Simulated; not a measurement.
# CuHg2Ti, PBE: a self-consistent calculation at fixed positions

Program: an electronic-structure code (development build), plane waves with its own PAW datasets. The cell is a known structure type with other elements put in, then strained and with its atoms displaced. It was generated, and needn't be a real material.

## Input

Lengths are in Å, energies in eV and positions fractional. Keys for the starting density, mixing and convergence are left out.

```yaml
crystal:
  lattice:
    - [3.959354, 0.002375, 0.002182]
    - [0.002375, 3.953155, -0.005798]
    - [0.002135, -0.005672, 3.868769]
  atoms:
    - { symbol: Cu, position: [0.000243, 0.994686, 0.997702] }
    - { symbol: Hg, position: [0.002579, 0.481454, 0.508171] }
    - { symbol: Hg, position: [0.499876, 0.976849, 0.508413] }
    - { symbol: Ti, position: [0.487592, 0.495798, 0.972539] }
kpoints:
  mp_grid: { grid: [5, 5, 5], shift: [0.5, 0.5, 0.5] }
magnetization:
  spin_polarized: false
scf:
  occupations: { method: fermi_dirac }
  lower_state_search: "off"
hamiltonian:
  pseudopotentials: { kind: paw }
  xc: pbe
basis:
  ecutwfc: 420
```

## Result

- Free energy: -36750.1522 eV per cell, -9187.5380 eV per atom (its zero depends on the PAW datasets)
- Energy extrapolated to zero smearing: -36750.0848 eV per cell
- Valence electrons: 71
- k-points at the start of the run: 63
- Spin: not polarised

Electrons near each atom are the smooth valence density's integral over a sphere (radii in Å: Cu 1.40, Hg 1.40, Ti 1.40). The spheres may overlap, only waves up to 11 Å⁻¹ are summed, and the values aren't ionic charges.

| Atom | Electrons |
|---|---|
| Cu 1 | 18.72 |
| Hg 2 | 18.99 |
| Hg 3 | 18.98 |
| Ti 4 | 11.04 |

Long-wave Fourier components of the smooth valence density, as its integral over the cell times exp(-iG·r), in electrons:

| h k l | d, Å | Re | Im |
|---|---|---|---|
| 1 0 0 | 3.959 | 7.38 | -0.97 |
| 0 1 0 | 3.953 | 7.30 | 0.74 |
| 0 0 1 | 3.869 | -5.05 | 3.29 |
| 1 1 0 | 2.799 | -2.39 | -1.73 |
| 1 -1 0 | 2.796 | -2.31 | 3.12 |
| 0 1 -1 | 2.769 | 7.36 | 0.92 |
| 1 0 1 | 2.769 | 7.45 | -1.35 |
| 1 0 -1 | 2.766 | 7.24 | 0.64 |
| 0 1 1 | 2.761 | 7.37 | -1.01 |
| 1 1 -1 | 2.269 | 36.2 | 3.07 |
| 1 -1 1 | 2.269 | 36.1 | -2.53 |
| 1 1 1 | 2.266 | 36.2 | 3.41 |
| 1 -1 -1 | 2.263 | 36.3 | -2.88 |
| 2 0 0 | 1.980 | 31.1 | 0.47 |

This state isn't known to be the ground state.
